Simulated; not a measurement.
# VCr3Zn, a composed functional: a self-consistent calculation at fixed positions

Program: an electronic-structure code (development build), plane waves with its own PAW datasets. The cell is a known structure type with other elements put in, at an estimated volume. It was generated, and needn't be a real material.

## Input

Lengths are in Å, energies in eV and positions fractional. Keys for the starting density, mixing and convergence are left out.

```yaml
crystal:
  lattice:
    - [4.076076, 0.0, 0.0]
    - [0.0, 4.076076, 0.0]
    - [0.0, 0.0, 4.076076]
  atoms:
    - { symbol: V, position: [0.0, 0.0, 0.0], spin: 2.0 }
    - { symbol: Cr, position: [0.0, 0.5, 0.5], spin: -3.0 }
    - { symbol: Cr, position: [0.5, 0.0, 0.5], spin: 3.0 }
    - { symbol: Cr, position: [0.5, 0.5, 0.0], spin: 3.0 }
    - { symbol: Zn, position: [0.5, 0.5, 0.5] }
kpoints:
  mp_grid: { grid: [5, 5, 5], shift: [0, 0, 0] }
magnetization:
  spin_polarized: true
scf:
  occupations: { method: fermi_dirac }
hamiltonian:
  pseudopotentials: { kind: paw }
  xc:
    exchange: pbe
    correlation: pbe
    exx: [{ coeff: 0.171, omega: 1.019 }, { coeff: 0.085 }]
basis:
  ecutwfc: 420
```

## Result

- Free energy: -16352.5884 eV per cell, -3270.5177 eV per atom (its zero depends on the PAW datasets)
- Energy extrapolated to zero smearing: -16352.5636 eV per cell
- Valence electrons: 67
- k-points at the start of the run: 18
- Spin: collinear
- Total spin moment of the cell: about -0.2 μB

Electrons near each atom are the smooth valence density's integral over a sphere (radii in Å: V 1.40, Cr 1.40, Zn 1.40). The spheres may overlap, only waves up to 11 Å⁻¹ are summed, and the values aren't ionic charges. The spin moments are the program's own, from other spheres that don't overlap.

| Atom | Electrons | Spin moment, μB |
|---|---|---|
| V 1 | 11.97 | -2.56 |
| Cr 2 | 13.94 | -2.84 |
| Cr 3 | 13.96 | 2.55 |
| Cr 4 | 13.96 | 2.55 |
| Zn 5 | 13.84 | 0.04 |

Long-wave Fourier components of the smooth valence density, as its integral over the cell times exp(-iG·r), in electrons:

| h k l | d, Å | Re | Im |
|---|---|---|---|
| 0 0 1 | 4.076 | -10.8 | 0.00 |
| 0 1 0 | 4.076 | -10.8 | 0.00 |
| 1 0 0 | 4.076 | -10.9 | 0.00 |
| 0 1 1 | 2.882 | 7.21 | 0.00 |
| 0 1 -1 | 2.882 | 7.21 | 0.00 |
| 1 0 1 | 2.882 | 7.16 | 0.00 |
| 1 0 -1 | 2.882 | 7.16 | 0.00 |
| 1 1 0 | 2.882 | 7.16 | 0.00 |
| 1 -1 0 | 2.882 | 7.16 | 0.00 |
| 1 1 1 | 2.353 | 22.9 | 0.00 |
| 1 1 -1 | 2.353 | 22.9 | 0.00 |
| 1 -1 1 | 2.353 | 22.9 | 0.00 |
| 1 -1 -1 | 2.353 | 22.9 | 0.00 |
| 0 0 2 | 2.038 | 32.6 | 0.00 |

This state isn't known to be the ground state.
